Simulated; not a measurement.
# Zn6As4, PBE: a self-consistent calculation at fixed positions

Program: an electronic-structure code (development build), plane waves with its own PAW datasets. The cell matches entry 1010125 of the Crystallography Open Database, at 0.982 times its volume per atom.

## Input

Lengths are in Å, energies in eV and positions fractional. Keys for the starting density, mixing and convergence are left out.

```yaml
crystal:
  lattice:
    - [5.77481, 0.0, 0.0]
    - [0.0, 5.77481, 0.0]
    - [0.0, 0.0, 5.77481]
  atoms:
    - { symbol: Zn, position: [0.0, 0.5, 0.5] }
    - { symbol: Zn, position: [0.0, 0.5, 0.0] }
    - { symbol: Zn, position: [0.5, 0.0, 0.5] }
    - { symbol: Zn, position: [0.0, 0.0, 0.5] }
    - { symbol: Zn, position: [0.5, 0.0, 0.0] }
    - { symbol: Zn, position: [0.5, 0.5, 0.0] }
    - { symbol: As, position: [0.25, 0.25, 0.25] }
    - { symbol: As, position: [0.25, 0.75, 0.75] }
    - { symbol: As, position: [0.75, 0.75, 0.25] }
    - { symbol: As, position: [0.75, 0.25, 0.75] }
kpoints:
  mp_grid: { grid: [3, 3, 3], shift: [0.0, 0.0, 0.0] }
magnetization:
  spin_polarized: false
scf:
  occupations: { method: fermi_dirac }
  lower_state_search: "off"
hamiltonian:
  pseudopotentials: { kind: paw }
  xc: pbe
basis:
  ecutwfc: 420
```

## Result

- Free energy: -39338.1710 eV per cell, -3933.8171 eV per atom (its zero depends on the PAW datasets)
- Energy extrapolated to zero smearing: -39338.1411 eV per cell
- Valence electrons: 132
- k-points at the start of the run: 4
- Spin: not polarised

Electrons near each atom are the smooth valence density's integral over a sphere (radii in Å: Zn 1.40, As 1.40). The spheres may overlap, only waves up to 11 Å⁻¹ are summed, and the values aren't ionic charges.

| Atom | Electrons |
|---|---|
| Zn 1 | 11.30 |
| Zn 2 | 11.30 |
| Zn 3 | 11.30 |
| Zn 4 | 11.30 |
| Zn 5 | 11.30 |
| Zn 6 | 11.30 |
| As 7 | 14.25 |
| As 8 | 14.25 |
| As 9 | 14.25 |
| As 10 | 14.25 |

Long-wave Fourier components of the smooth valence density, as its integral over the cell times exp(-iG·r), in electrons:

| h k l | d, Å | Re | Im |
|---|---|---|---|
| 0 1 1 | 4.083 | -19.1 | 0.00 |
| 0 1 -1 | 4.083 | -19.1 | 0.00 |
| 1 0 1 | 4.083 | -19.1 | 0.00 |
| 1 0 -1 | 4.083 | -19.1 | 0.00 |
| 1 1 0 | 4.083 | -19.1 | 0.00 |
| 1 -1 0 | 4.083 | -19.1 | 0.00 |
| 1 1 1 | 3.334 | 0.00 | 43.1 |
| 1 1 -1 | 3.334 | 0.00 | -43.1 |
| 1 -1 1 | 3.334 | 0.00 | -43.1 |
| 1 -1 -1 | 3.334 | 0.00 | 43.1 |
| 0 0 2 | 2.887 | 10.1 | 0.00 |
| 0 2 0 | 2.887 | 10.1 | 0.00 |
| 2 0 0 | 2.887 | 10.1 | 0.00 |
| 1 1 2 | 2.358 | -14.5 | 0.00 |

This state isn't known to be the ground state.
